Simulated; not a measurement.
# NaZn11S12, r2SCAN: a self-consistent calculation at fixed positions

Program: an electronic-structure code (development build), plane waves with its own PAW datasets. The cell is a crystal's, with a point defect. It was generated, and needn't be a real material.

## Input

Lengths are in Å, energies in eV and positions fractional. Keys for the starting density, mixing and convergence are left out.

```yaml
crystal:
  lattice:
    - [0.0, 5.39102939, 5.39102939]
    - [5.39102939, 0.0, 5.39102939]
    - [8.08654409, 8.08654409, 0.0]
  atoms:
    - { symbol: Na, position: [0.0, 0.0, 0.0] }
    - { symbol: Zn, position: [0.0, 0.0, 0.333333333] }
    - { symbol: Zn, position: [0.0, 0.0, 0.666666667] }
    - { symbol: Zn, position: [0.0, 0.5, 0.0] }
    - { symbol: Zn, position: [0.0, 0.5, 0.333333333] }
    - { symbol: Zn, position: [0.0, 0.5, 0.666666667] }
    - { symbol: Zn, position: [0.5, 0.0, 0.0] }
    - { symbol: Zn, position: [0.5, 0.0, 0.333333333] }
    - { symbol: Zn, position: [0.5, 0.0, 0.666666667] }
    - { symbol: Zn, position: [0.5, 0.5, 0.0] }
    - { symbol: Zn, position: [0.5, 0.5, 0.333333333] }
    - { symbol: Zn, position: [0.5, 0.5, 0.666666667] }
    - { symbol: S, position: [0.125994209, 0.125994209, 0.083996139], spin: 0.25 }
    - { symbol: S, position: [0.125, 0.125, 0.416666667] }
    - { symbol: S, position: [0.125994209, 0.125994209, 0.748011583], spin: 0.25 }
    - { symbol: S, position: [0.125994209, 0.622017374, 0.083996139], spin: 0.25 }
    - { symbol: S, position: [0.125, 0.625, 0.416666667] }
    - { symbol: S, position: [0.125, 0.625, 0.75] }
    - { symbol: S, position: [0.622017374, 0.125994209, 0.083996139], spin: 0.25 }
    - { symbol: S, position: [0.625, 0.125, 0.416666667] }
    - { symbol: S, position: [0.625, 0.125, 0.75] }
    - { symbol: S, position: [0.625, 0.625, 0.083333333] }
    - { symbol: S, position: [0.625, 0.625, 0.416666667] }
    - { symbol: S, position: [0.625, 0.625, 0.75] }
kpoints:
  mp_grid: { grid: [3, 3, 2], shift: [0.0, 0.0, 0.0] }
magnetization:
  spin_polarized: true
scf:
  occupations: { method: fermi_dirac, width: 0.0261 }
hamiltonian:
  pseudopotentials: { kind: paw }
  xc: r2scan
basis:
  ecutwfc: 500
```

## Result

- Free energy: -48962.1653 eV per cell, -2040.0902 eV per atom (its zero depends on the PAW datasets)
- Energy extrapolated to zero smearing: -48962.1536 eV per cell
- Valence electrons: 213
- k-points at the start of the run: 8
- Spin: collinear

Electrons near each atom are the smooth valence density's integral over a sphere (radii in Å: Na 1.40, Zn 1.40, S 1.32). The spheres may overlap, only waves up to 11 Å⁻¹ are summed, and the values aren't ionic charges. The spin moments are the program's own, from other spheres that don't overlap.

| Atom | Electrons | Spin moment, μB |
|---|---|---|
| Na 1 | 8.93 | 0.00 |
| Zn 2 | 11.47 | 0.00 |
| Zn 3 | 11.47 | 0.00 |
| Zn 4 | 11.48 | 0.01 |
| Zn 5 | 11.47 | 0.00 |
| Zn 6 | 11.48 | 0.00 |
| Zn 7 | 11.48 | 0.01 |
| Zn 8 | 11.47 | 0.00 |
| Zn 9 | 11.48 | 0.00 |
| Zn 10 | 11.47 | 0.01 |
| Zn 11 | 11.47 | 0.00 |
| Zn 12 | 11.47 | 0.00 |
| S 13 | 5.45 | 0.06 |
| S 14 | 5.47 | 0.02 |
| S 15 | 5.46 | 0.02 |
| S 16 | 5.45 | 0.06 |
| S 17 | 5.47 | 0.01 |
| S 18 | 5.48 | 0.01 |
| S 19 | 5.45 | 0.06 |
| S 20 | 5.47 | 0.01 |
| S 21 | 5.48 | 0.01 |
| S 22 | 5.47 | 0.02 |
| S 23 | 5.48 | 0.01 |
| S 24 | 5.48 | 0.01 |

Long-wave Fourier components of the smooth valence density, as its integral over the cell times exp(-iG·r), in electrons:

| h k l | d, Å | Re | Im |
|---|---|---|---|
| 0 0 1 | 9.338 | -2.85 | -0.07 |
| 1 1 1 | 6.603 | -2.72 | 0.14 |
| 0 1 1 | 6.225 | -2.77 | -0.03 |
| 1 0 1 | 6.225 | -2.77 | -0.03 |
| 0 1 0 | 6.225 | -2.66 | -0.23 |
| 1 0 0 | 6.225 | -2.66 | -0.23 |
| 1 1 2 | 5.391 | -2.56 | 0.23 |
| 1 1 0 | 5.391 | -2.75 | -0.01 |
| 0 0 2 | 4.669 | -2.43 | -0.32 |
| 0 1 2 | 4.529 | -2.60 | -0.02 |
| 1 0 2 | 4.529 | -2.60 | -0.02 |
| 0 1 -1 | 4.529 | -2.36 | -0.11 |
| 1 0 -1 | 4.529 | -2.36 | -0.11 |
| 1 1 3 | 3.812 | -2.03 | 0.00 |

This state isn't known to be the ground state.
